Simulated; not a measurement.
# Nb2F12Rb4, r2SCAN: a self-consistent calculation at fixed positions

Program: an electronic-structure code (development build), plane waves with its own PAW datasets. The cell is strained, with displaced atoms. It was generated, and needn't be a real material.

## Input

Lengths are in Å, energies in eV and positions fractional. Keys for the starting density, mixing and convergence are left out.

```yaml
crystal:
  lattice:
    - [3.130421, 5.319555, 0.02924]
    - [-3.076008, 5.314838, 4.871407]
    - [3.088353, -5.268568, 4.828538]
  atoms:
    - { symbol: Nb, position: [0.999109, 0.000199, 0.003145] }
    - { symbol: Nb, position: [0.999226, 0.502713, 0.504796] }
    - { symbol: F, position: [0.149574, 0.950195, 0.245159] }
    - { symbol: F, position: [0.152038, 0.452052, 0.756652] }
    - { symbol: F, position: [0.158988, 0.179617, 0.021732] }
    - { symbol: F, position: [0.155613, 0.681862, 0.52624] }
    - { symbol: F, position: [0.693004, 0.177709, 0.028469] }
    - { symbol: F, position: [0.68199, 0.681663, 0.520619] }
    - { symbol: F, position: [0.848203, 0.556836, 0.24009] }
    - { symbol: F, position: [0.848175, 0.054209, 0.74142] }
    - { symbol: F, position: [0.316528, 0.321456, 0.480399] }
    - { symbol: F, position: [0.314968, 0.816989, 0.975113] }
    - { symbol: F, position: [0.838075, 0.31593, 0.47699] }
    - { symbol: F, position: [0.840582, 0.823716, 0.97543] }
    - { symbol: Rb, position: [0.334352, 0.508568, 0.173849] }
    - { symbol: Rb, position: [0.328707, 0.997099, 0.658362] }
    - { symbol: Rb, position: [0.662125, 0.004202, 0.334647] }
    - { symbol: Rb, position: [0.671031, 0.50274, 0.83324] }
kpoints:
  mp_grid: { grid: [4, 3, 3], shift: [0.0, 0.5, 0.5] }
magnetization:
  spin_polarized: false
scf:
  occupations: { method: fermi_dirac, width: 0.0571 }
  lower_state_search: "off"
hamiltonian:
  pseudopotentials: { kind: paw }
  xc: r2scan
basis:
  ecutwfc: 500
```

## Result

- Free energy: -31978.5476 eV per cell, -1776.5860 eV per atom (its zero depends on the PAW datasets)
- Energy extrapolated to zero smearing: -31978.4581 eV per cell
- Valence electrons: 146
- k-points at the start of the run: 19
- Spin: not polarised

Electrons near each atom are the smooth valence density's integral over a sphere (radii in Å: Nb 1.40, F 0.96, Rb 1.40). The spheres may overlap, only waves up to 11 Å⁻¹ are summed, and the values aren't ionic charges.

| Atom | Electrons |
|---|---|
| Nb 1 | 12.39 |
| Nb 2 | 12.10 |
| F 3 | 6.83 |
| F 4 | 6.79 |
| F 5 | 6.76 |
| F 6 | 6.77 |
| F 7 | 6.78 |
| F 8 | 6.77 |
| F 9 | 6.76 |
| F 10 | 6.77 |
| F 11 | 6.76 |
| F 12 | 6.76 |
| F 13 | 6.75 |
| F 14 | 6.78 |
| Rb 15 | 7.44 |
| Rb 16 | 7.44 |
| Rb 17 | 7.45 |
| Rb 18 | 7.44 |

Long-wave Fourier components of the smooth valence density, as its integral over the cell times exp(-iG·r), in electrons:

| h k l | d, Å | Re | Im |
|---|---|---|---|
| 0 1 0 | 7.190 | 0.34 | 0.85 |
| 0 0 1 | 7.171 | -0.21 | -0.05 |
| 1 0 0 | 5.382 | 25.9 | 0.37 |
| 0 1 -1 | 5.340 | 26.5 | 1.11 |
| 1 1 -1 | 5.305 | 25.0 | -0.26 |
| 1 1 0 | 5.229 | 1.08 | 0.09 |
| 1 0 -1 | 5.184 | 0.80 | -0.58 |
| 0 1 1 | 4.850 | 28.4 | -0.30 |
| 1 0 1 | 3.760 | 1.36 | 0.73 |
| 1 -1 0 | 3.749 | -0.30 | 0.47 |
| 1 2 -1 | 3.713 | 0.26 | 1.08 |
| 1 1 -2 | 3.692 | 0.19 | 0.51 |
| 1 1 1 | 3.615 | 24.1 | -1.21 |
| 1 2 0 | 3.597 | 27.6 | -0.93 |

This state isn't known to be the ground state.
